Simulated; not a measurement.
# GeS4SrLi2, r2SCAN: a self-consistent calculation at fixed positions

Program: an electronic-structure code (development build), plane waves with its own PAW datasets. The cell is disordered. It was generated, and needn't be a real material.

## Input

Lengths are in Å, energies in eV and positions fractional. Keys for the starting density, mixing and convergence are left out.

```yaml
crystal:
  lattice:
    - [6.083658, -0.046944, -0.076246]
    - [-1.017252, 6.159747, -0.006507]
    - [1.393053, 1.041739, 4.639382]
  atoms:
    - { symbol: Ge, position: [0.302268, 0.400859, 0.753382] }
    - { symbol: S, position: [0.750454, 0.411914, 0.5631] }
    - { symbol: S, position: [0.7973, 0.267198, 0.045117] }
    - { symbol: S, position: [0.626566, 0.598131, 0.984797] }
    - { symbol: S, position: [0.937511, 0.948239, 0.863625] }
    - { symbol: Sr, position: [0.460879, 0.938407, 0.601056] }
    - { symbol: Li, position: [0.193976, 0.610306, 0.274446] }
    - { symbol: Li, position: [0.097785, 0.136733, 0.302902] }
kpoints:
  mp_grid: { grid: [3, 3, 4], shift: [0.5, 0.0, 0.5] }
magnetization:
  spin_polarized: false
scf:
  occupations: { method: fermi_dirac, width: 0.019 }
  lower_state_search: "off"
hamiltonian:
  pseudopotentials: { kind: paw }
  xc: r2scan
basis:
  ecutwfc: 500
```

## Result

- Free energy: -11893.2291 eV per cell, -1486.6536 eV per atom (its zero depends on the PAW datasets)
- Energy extrapolated to zero smearing: -11893.2266 eV per cell
- Valence electrons: 54
- k-points at the start of the run: 18
- Spin: not polarised

Electrons near each atom are the smooth valence density's integral over a sphere (radii in Å: Ge 1.40, S 1.32, Sr 1.40, Li 1.40). The spheres may overlap, only waves up to 11 Å⁻¹ are summed, and the values aren't ionic charges.

| Atom | Electrons |
|---|---|
| Ge 1 | 12.70 |
| S 2 | 5.20 |
| S 3 | 5.16 |
| S 4 | 5.19 |
| S 5 | 5.18 |
| Sr 6 | 8.00 |
| Li 7 | 2.50 |
| Li 8 | 2.52 |

Long-wave Fourier components of the smooth valence density, as its integral over the cell times exp(-iG·r), in electrons:

| h k l | d, Å | Re | Im |
|---|---|---|---|
| 0 1 0 | 6.005 | -7.39 | -7.77 |
| 1 0 0 | 5.712 | -6.02 | -2.61 |
| 1 -1 0 | 4.699 | 5.22 | 6.23 |
| 0 0 1 | 4.660 | 0.87 | 15.6 |
| 1 0 1 | 4.307 | 11.7 | -2.02 |
| 0 1 1 | 4.143 | 0.44 | -4.41 |
| 1 1 0 | 3.740 | 1.38 | 1.45 |
| 1 1 1 | 3.554 | -2.06 | -1.99 |
| 1 -1 1 | 3.449 | 4.11 | 9.93 |
| 0 1 -1 | 3.346 | -5.94 | 3.50 |
| 1 -1 -1 | 3.184 | 11.0 | -6.03 |
| 1 0 -1 | 3.170 | -2.59 | 10.4 |
| 0 2 0 | 3.002 | 7.92 | 10.4 |
| 1 -2 0 | 2.944 | -8.49 | 0.87 |

This state isn't known to be the ground state.
